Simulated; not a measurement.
# Hf2Au, PBE: a self-consistent calculation at fixed positions

Program: an electronic-structure code (development build), plane waves with its own PAW datasets. The cell matches entry 1510176 of the Crystallography Open Database, at 1.013 times its volume per atom.

## Input

Lengths are in Å, energies in eV and positions fractional. Keys for the starting density, mixing and convergence are left out.

```yaml
crystal:
  lattice:
    - [0.0, 3.244611, 0.0]
    - [3.244611, 0.0, 0.0]
    - [1.622306, 1.622306, -5.827476]
  atoms:
    - { symbol: Hf, position: [0.34, 0.34, 0.32] }
    - { symbol: Hf, position: [0.66, 0.66, 0.68] }
    - { symbol: Au, position: [0.0, 0.0, 0.0] }
kpoints:
  mp_grid: { grid: [6, 6, 3], shift: [0.5, 0.5, 0.0] }
magnetization:
  spin_polarized: false
scf:
  occupations: { method: fermi_dirac }
  lower_state_search: "off"
hamiltonian:
  pseudopotentials: { kind: paw }
  xc: pbe
basis:
  ecutwfc: 420
```

## Result

- Free energy: -44593.3739 eV per cell, -14864.4580 eV per atom (its zero depends on the PAW datasets)
- Energy extrapolated to zero smearing: -44593.3497 eV per cell
- Valence electrons: 71
- k-points at the start of the run: 33
- Spin: not polarised

Electrons near each atom are the smooth valence density's integral over a sphere (radii in Å: Hf 1.40, Au 1.40). The spheres may overlap, only waves up to 11 Å⁻¹ are summed, and the values aren't ionic charges.

| Atom | Electrons |
|---|---|
| Hf 1 | 23.95 |
| Hf 2 | 23.95 |
| Au 3 | 17.99 |

Long-wave Fourier components of the smooth valence density, as its integral over the cell times exp(-iG·r), in electrons:

| h k l | d, Å | Re | Im |
|---|---|---|---|
| 0 0 1 | 5.827 | -3.08 | 0.00 |
| 0 1 0 | 3.126 | -6.94 | 0.00 |
| 0 1 1 | 3.126 | -6.93 | 0.00 |
| 1 0 0 | 3.126 | -6.94 | 0.00 |
| 1 0 1 | 3.126 | -6.93 | 0.00 |
| 0 0 2 | 2.914 | -10.2 | 0.00 |
| 0 1 2 | 2.490 | 39.5 | 0.00 |
| 0 1 -1 | 2.490 | 39.5 | 0.00 |
| 1 0 2 | 2.490 | 39.5 | 0.00 |
| 1 0 -1 | 2.490 | 39.5 | 0.00 |
| 1 1 1 | 2.294 | 36.6 | 0.00 |
| 1 -1 0 | 2.294 | 36.6 | 0.00 |
| 1 1 0 | 2.135 | -3.27 | 0.00 |
| 1 1 2 | 2.135 | -3.27 | 0.00 |

This state isn't known to be the ground state.
